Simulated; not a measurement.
# O4S4La4Cu4, PBE +U: a self-consistent calculation at fixed positions

Program: an electronic-structure code (development build), plane waves with its own PAW datasets. The cell matches entry 1532334 of the Crystallography Open Database, at 1.007 times its volume per atom.

## Input

Lengths are in Å, energies in eV and positions fractional. Keys for the starting density, mixing and convergence are left out.

```yaml
crystal:
  lattice:
    - [4.00497693, 4.00497693, 0.0]
    - [0.0, 4.00497693, 8.53603018]
    - [4.00497693, 0.0, 8.53603018]
  atoms:
    - { symbol: O, position: [0.0, 0.75, 0.25] }
    - { symbol: O, position: [0.5, 0.25, 0.75] }
    - { symbol: O, position: [0.0, 0.25, 0.75] }
    - { symbol: O, position: [0.5, 0.75, 0.25] }
    - { symbol: S, position: [0.4195, 0.8305, 0.8305] }
    - { symbol: S, position: [0.9195, 0.3305, 0.3305] }
    - { symbol: S, position: [0.0805, 0.6695, 0.6695] }
    - { symbol: S, position: [0.5805, 0.1695, 0.1695] }
    - { symbol: La, position: [0.1761, 0.0739, 0.0739] }
    - { symbol: La, position: [0.6761, 0.5739, 0.5739] }
    - { symbol: La, position: [0.3239, 0.4261, 0.4261] }
    - { symbol: La, position: [0.8239, 0.9261, 0.9261] }
    - { symbol: Cu, position: [0.25, 0.5, 0.0] }
    - { symbol: Cu, position: [0.75, 0.0, 0.5] }
    - { symbol: Cu, position: [0.25, 0.0, 0.5] }
    - { symbol: Cu, position: [0.75, 0.5, 0.0] }
kpoints:
  mp_grid: { grid: [4, 4, 4], shift: [0.0, 0.0, 0.0] }
magnetization:
  spin_polarized: true
scf:
  occupations: { method: gaussian, width: 0.294 }
hamiltonian:
  pseudopotentials: { kind: paw }
  xc: pbe
  hubbard:
    projectors: all-electron-ortho-atomic
    sites: [{ species: Cu, l: d, u_eff: 6.25 }]
basis:
  ecutwfc: 420
```

## Result

- Free energy: -57400.0309 eV per cell, -3587.5019 eV per atom (its zero depends on the PAW datasets)
- Energy extrapolated to zero smearing: -57400.0309 eV per cell
- Valence electrons: 168
- k-points at the start of the run: 13
- Spin: collinear, with every site's spin moment under 0.01 μB

Electrons near each atom are the smooth valence density's integral over a sphere (radii in Å: O 0.95, S 1.32, La 1.40, Cu 1.40). The spheres may overlap, only waves up to 11 Å⁻¹ are summed, and the values aren't ionic charges.

| Atom | Electrons |
|---|---|
| O 1 | 5.72 |
| O 2 | 5.72 |
| O 3 | 5.72 |
| O 4 | 5.72 |
| S 5 | 5.42 |
| S 6 | 5.42 |
| S 7 | 5.42 |
| S 8 | 5.42 |
| La 9 | 8.30 |
| La 10 | 8.30 |
| La 11 | 8.30 |
| La 12 | 8.30 |
| Cu 13 | 18.57 |
| Cu 14 | 18.57 |
| Cu 15 | 18.57 |
| Cu 16 | 18.57 |

Long-wave Fourier components of the smooth valence density, as its integral over the cell times exp(-iG·r), in electrons:

| h k l | d, Å | Re | Im |
|---|---|---|---|
| 0 1 1 | 8.536 | -38.6 | 0.00 |
| 0 2 2 | 4.268 | 73.1 | 0.00 |
| 1 2 1 | 3.626 | -5.18 | 0.00 |
| 1 0 -1 | 3.626 | 5.18 | 0.00 |
| 1 1 2 | 3.626 | -5.18 | 0.00 |
| 1 -1 0 | 3.626 | 5.18 | 0.00 |
| 1 2 3 | 2.921 | -23.9 | 0.00 |
| 1 3 2 | 2.921 | -23.9 | 0.00 |
| 1 -2 -1 | 2.921 | 23.9 | 0.00 |
| 1 -1 -2 | 2.921 | 23.9 | 0.00 |
| 0 3 3 | 2.845 | -43.9 | 0.00 |
| 2 1 1 | 2.832 | 50.4 | 0.00 |
| 0 1 -1 | 2.832 | -50.4 | 0.00 |
| 0 0 2 | 2.688 | 42.1 | 0.00 |

This state isn't known to be the ground state.
